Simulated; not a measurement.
# Pb3Li8, LDA: a self-consistent calculation at fixed positions

Program: an electronic-structure code (development build), plane waves with its own PAW datasets. The cell is a known structure type with other elements put in, at an estimated volume, with no exact symmetry. It was generated, and needn't be a real material.

## Input

Lengths are in Å, energies in eV and positions fractional. Keys for the starting density, mixing and convergence are left out.

```yaml
crystal:
  lattice:
    - [4.60028025, 0.03925678, 0.01132959]
    - [-2.26614341, 3.9501086, -0.11274665]
    - [-2.2633644, 1.02592827, 10.19778787]
  atoms:
    - { symbol: Pb, position: [0.017394, 0.990703, 0.007016] }
    - { symbol: Li, position: [0.225373, 0.700854, 0.808788] }
    - { symbol: Li, position: [0.733867, 0.244601, 0.207443] }
    - { symbol: Li, position: [0.329511, 0.614004, 0.09246] }
    - { symbol: Li, position: [0.637017, 0.377911, 0.892841] }
    - { symbol: Li, position: [0.100928, 0.908884, 0.288253] }
    - { symbol: Li, position: [0.963276, 0.103526, 0.721776] }
    - { symbol: Pb, position: [0.499573, 0.53354, 0.357071] }
    - { symbol: Pb, position: [0.582619, 0.462946, 0.649635] }
    - { symbol: Li, position: [0.21037, 0.783902, 0.574086] }
    - { symbol: Li, position: [0.784147, 0.189588, 0.440152] }
kpoints:
  mp_grid: { grid: [5, 5, 2], shift: [0.0, 0.0, 0.5] }
magnetization:
  spin_polarized: false
scf:
  occupations: { method: fermi_dirac }
  lower_state_search: "off"
hamiltonian:
  pseudopotentials: { kind: paw }
  xc: lda
basis:
  ecutwfc: 420
```

## Result

- Free energy: -36423.7079 eV per cell, -3311.2462 eV per atom (its zero depends on the PAW datasets)
- Energy extrapolated to zero smearing: -36423.6657 eV per cell
- Valence electrons: 66
- k-points at the start of the run: 25
- Spin: not polarised

Electrons near each atom are the smooth valence density's integral over a sphere (radii in Å: Pb 1.40, Li 1.40). The spheres may overlap, only waves up to 11 Å⁻¹ are summed, and the values aren't ionic charges.

| Atom | Electrons |
|---|---|
| Pb 1 | 12.16 |
| Li 2 | 2.69 |
| Li 3 | 2.66 |
| Li 4 | 2.82 |
| Li 5 | 2.86 |
| Li 6 | 2.89 |
| Li 7 | 2.87 |
| Pb 8 | 12.26 |
| Pb 9 | 12.27 |
| Li 10 | 2.80 |
| Li 11 | 2.87 |

Long-wave Fourier components of the smooth valence density, as its integral over the cell times exp(-iG·r), in electrons:

| h k l | d, Å | Re | Im |
|---|---|---|---|
| 0 0 1 | 10.228 | -2.78 | 0.15 |
| 0 0 2 | 5.114 | 1.57 | -0.19 |
| 1 0 0 | 3.964 | -5.81 | 2.67 |
| 0 1 0 | 3.960 | -8.06 | 0.13 |
| 1 -1 -1 | 3.901 | -5.40 | 2.46 |
| 1 0 -1 | 3.900 | 18.6 | -5.19 |
| 1 -1 0 | 3.854 | 19.0 | -5.99 |
| 0 1 1 | 3.789 | 17.4 | -0.81 |
| 0 1 -1 | 3.603 | 13.3 | 2.16 |
| 1 0 1 | 3.521 | 13.5 | -2.90 |
| 1 -1 -2 | 3.467 | 7.60 | -0.93 |
| 0 0 3 | 3.409 | 21.1 | -1.88 |
| 1 0 -2 | 3.391 | 8.16 | 0.21 |
| 1 -1 1 | 3.370 | 5.94 | -0.26 |

This state isn't known to be the ground state.
